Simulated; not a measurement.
# Au2ZnTe4, r2SCANh: a self-consistent calculation at fixed positions

Program: an electronic-structure code (development build), plane waves with its own PAW datasets. The cell is a known structure type with other elements put in, then strained and with its atoms displaced. It was generated, and needn't be a real material.

## Input

Lengths are in Å, energies in eV and positions fractional. Keys for the starting density, mixing and convergence are left out.

```yaml
crystal:
  lattice:
    - [-0.166325, 5.982287, -0.030434]
    - [6.096511, -0.166325, 0.084314]
    - [2.880807, 2.938406, -5.956909]
  atoms:
    - { symbol: Au, position: [0.496429, 0.494678, 0.99593] }
    - { symbol: Au, position: [0.755727, 0.264498, 0.493723] }
    - { symbol: Zn, position: [0.97698, 0.997903, 0.998204] }
    - { symbol: Te, position: [0.368672, 0.368692, 0.767034] }
    - { symbol: Te, position: [0.618007, 0.134892, 0.25778] }
    - { symbol: Te, position: [0.870734, 0.87151, 0.749109] }
    - { symbol: Te, position: [0.12277, 0.622343, 0.261509] }
kpoints:
  mp_grid: { grid: [2, 2, 2], shift: [0, 0, 0] }
magnetization:
  spin_polarized: false
scf:
  occupations: { method: gaussian, width: 0.0972 }
hamiltonian:
  pseudopotentials: { kind: paw }
  xc: r2scanh
basis:
  ecutwfc: 500
```

## Result

The hybrid ran on the mesh above. Its free energy and density were then corrected to a 4×4×3 mesh, by adding the change that an r2SCAN run showed between the two meshes.

- Free energy: -57627.9907 eV per cell, -8232.5701 eV per atom (its zero depends on the PAW datasets)
- Valence electrons: 114
- k-points at the start of the run: 8
- Spin: not polarised

Electrons near each atom are the smooth valence density's integral over a sphere (radii in Å: Au 1.40, Zn 1.40, Te 1.40). The spheres may overlap, only waves up to 11 Å⁻¹ are summed, and the values aren't ionic charges.

| Atom | Electrons |
|---|---|
| Au 1 | 18.11 |
| Au 2 | 18.07 |
| Zn 3 | 11.31 |
| Te 4 | 14.22 |
| Te 5 | 14.14 |
| Te 6 | 14.14 |
| Te 7 | 14.11 |

Long-wave Fourier components of the smooth valence density, as its integral over the cell times exp(-iG·r), in electrons:

| h k l | d, Å | Re | Im |
|---|---|---|---|
| 0 0 1 | 5.982 | 10.5 | -0.11 |
| 0 1 0 | 5.487 | -7.74 | -17.4 |
| 0 1 1 | 5.366 | -6.16 | 15.0 |
| 1 0 1 | 5.365 | -7.11 | -15.6 |
| 1 0 0 | 5.327 | -5.27 | 16.8 |
| 1 -1 0 | 4.386 | 9.90 | -0.88 |
| 1 1 1 | 4.152 | 9.50 | 2.52 |
| 1 -1 1 | 3.583 | 37.0 | 45.5 |
| 1 -1 -1 | 3.494 | 38.8 | -41.0 |
| 1 1 0 | 3.431 | 33.3 | 42.0 |
| 1 1 2 | 3.391 | 31.4 | -38.6 |
| 0 1 -1 | 3.379 | -2.24 | 10.8 |
| 1 0 2 | 3.331 | -2.48 | 12.0 |
| 1 0 -1 | 3.303 | -5.57 | -12.3 |

This state isn't known to be the ground state.
